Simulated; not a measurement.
# PrNi2Sn2, a composed functional: a self-consistent calculation at fixed positions

Program: an electronic-structure code (development build), plane waves with its own PAW datasets. The cell is a known structure type with other elements put in, then strained and with its atoms displaced. It was generated, and needn't be a real material.

## Input

Lengths are in Å, energies in eV and positions fractional. Keys for the starting density, mixing and convergence are left out.

```yaml
crystal:
  lattice:
    - [0.022125, 4.339629, 0.019427]
    - [4.354576, 0.022125, -0.007538]
    - [2.197012, 2.158556, -4.971668]
  atoms:
    - { symbol: Pr, position: [0.076823, 0.995628, 0.995739] }
    - { symbol: Ni, position: [0.767039, 0.337685, 0.460645] }
    - { symbol: Ni, position: [0.13317, 0.613021, 0.570297] }
    - { symbol: Sn, position: [0.412944, 0.445053, 0.249666] }
    - { symbol: Sn, position: [0.544305, 0.616541, 0.780768] }
kpoints:
  mp_grid: { grid: [5, 5, 4], shift: [0.5, 0.0, 0.0] }
magnetization:
  spin_polarized: false
scf:
  occupations: { method: fermi_dirac }
  lower_state_search: standard
hamiltonian:
  pseudopotentials: { kind: paw }
  xc: { exchange: r2scan, correlation: pbe }
basis:
  ecutwfc: 500
```

## Result

- Free energy: -30711.3316 eV per cell, -6142.2663 eV per atom (its zero depends on the PAW datasets)
- Energy extrapolated to zero smearing: -30711.1630 eV per cell
- Valence electrons: 77
- k-points at the start of the run: 51
- Spin: not polarised

Electrons near each atom are the smooth valence density's integral over a sphere (radii in Å: Pr 1.40, Ni 1.38, Sn 1.40). The spheres may overlap, only waves up to 11 Å⁻¹ are summed, and the values aren't ionic charges.

| Atom | Electrons |
|---|---|
| Pr 1 | 10.50 |
| Ni 2 | 17.94 |
| Ni 3 | 18.07 |
| Sn 4 | 12.92 |
| Sn 5 | 12.82 |

Long-wave Fourier components of the smooth valence density, as its integral over the cell times exp(-iG·r), in electrons:

| h k l | d, Å | Re | Im |
|---|---|---|---|
| 0 0 1 | 4.977 | -18.9 | 3.01 |
| 0 1 1 | 3.995 | 7.09 | 4.50 |
| 1 0 0 | 3.991 | 0.48 | -2.26 |
| 0 1 0 | 3.984 | -28.8 | 0.48 |
| 1 0 1 | 3.965 | -5.10 | -4.34 |
| 1 1 1 | 3.090 | 1.29 | -11.8 |
| 1 -1 0 | 3.058 | -5.70 | -1.67 |
| 1 0 -1 | 2.647 | -7.99 | -8.32 |
| 0 1 2 | 2.644 | 14.0 | -3.62 |
| 0 1 -1 | 2.635 | 32.0 | 4.91 |
| 1 1 0 | 2.630 | 22.1 | 2.48 |
| 1 0 2 | 2.625 | 9.10 | -3.44 |
| 1 1 2 | 2.620 | 20.5 | 5.98 |
| 1 -1 -1 | 2.616 | 31.2 | 5.45 |

This state isn't known to be the ground state.
